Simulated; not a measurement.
# TiO3La, r2SCAN +U: a self-consistent calculation at fixed positions

Program: an electronic-structure code (development build), plane waves with its own PAW datasets. The cell is a known structure type with other elements put in, at an estimated volume. It was generated, and needn't be a real material.

## Input

Lengths are in Å, energies in eV and positions fractional. Keys for the starting density, mixing and convergence are left out.

```yaml
crystal:
  lattice:
    - [4.03349486, 0.0, 0.0]
    - [0.0, 4.03349486, 0.0]
    - [0.0, 0.0, 4.03349486]
  atoms:
    - { symbol: Ti, position: [0.0, 0.0, 0.0], spin: 1.0 }
    - { symbol: O, position: [0.5, 0.0, 0.0] }
    - { symbol: O, position: [0.0, 0.5, 0.0] }
    - { symbol: O, position: [0.0, 0.0, 0.5] }
    - { symbol: La, position: [0.5, 0.5, 0.5] }
kpoints:
  mp_grid: { grid: [5, 5, 5], shift: [0.5, 0.5, 0.5] }
magnetization:
  spin_polarized: true
scf:
  occupations: { method: gaussian, width: 0.087 }
hamiltonian:
  pseudopotentials: { kind: paw }
  xc: r2scan
  hubbard:
    projectors: all-electron-ortho-atomic
    sites: [{ species: Ti, l: d, u_eff: 5.76 }]
basis:
  ecutwfc: 500
```

## Result

- Free energy: -10480.3975 eV per cell, -2096.0795 eV per atom (its zero depends on the PAW datasets)
- Energy extrapolated to zero smearing: -10480.3975 eV per cell
- Valence electrons: 41
- k-points at the start of the run: 63 (the crystal's symmetry wasn't imposed)
- Spin: collinear
- Total spin moment of the cell: about 1.0 μB

Electrons near each atom are the smooth valence density's integral over a sphere (radii in Å: Ti 1.40, O 0.95, La 1.40). The spheres may overlap, only waves up to 11 Å⁻¹ are summed, and the values aren't ionic charges. The spin moments are the program's own, from other spheres that don't overlap.

| Atom | Electrons | Spin moment, μB |
|---|---|---|
| Ti 1 | 11.61 | 0.72 |
| O 2 | 5.77 | -0.01 |
| O 3 | 5.77 | -0.01 |
| O 4 | 5.76 | 0.01 |
| La 5 | 8.00 | 0.01 |

Eigenvalues of the Hubbard occupation matrices (spin up; spin down):

- Ti 1 3d: 0.09 0.09 0.20 0.22 0.98; 0.07 0.08 0.08 0.20 0.20

Long-wave Fourier components of the smooth valence density, as its integral over the cell times exp(-iG·r), in electrons:

| h k l | d, Å | Re | Im |
|---|---|---|---|
| 0 0 1 | 4.034 | 8.03 | 0.00 |
| 0 1 0 | 4.034 | 8.10 | 0.00 |
| 1 0 0 | 4.034 | 8.10 | 0.00 |
| 0 1 1 | 2.852 | 6.10 | 0.00 |
| 0 1 -1 | 2.852 | 6.10 | 0.00 |
| 1 0 1 | 2.852 | 6.10 | 0.00 |
| 1 0 -1 | 2.852 | 6.10 | 0.00 |
| 1 1 0 | 2.852 | 6.01 | 0.00 |
| 1 -1 0 | 2.852 | 6.24 | 0.00 |
| 1 1 1 | 2.329 | -7.75 | 0.00 |
| 1 1 -1 | 2.329 | -7.75 | 0.00 |
| 1 -1 1 | 2.329 | -7.63 | 0.00 |
| 1 -1 -1 | 2.329 | -7.63 | 0.00 |
| 0 0 2 | 2.017 | 15.5 | 0.00 |

This state isn't known to be the ground state.
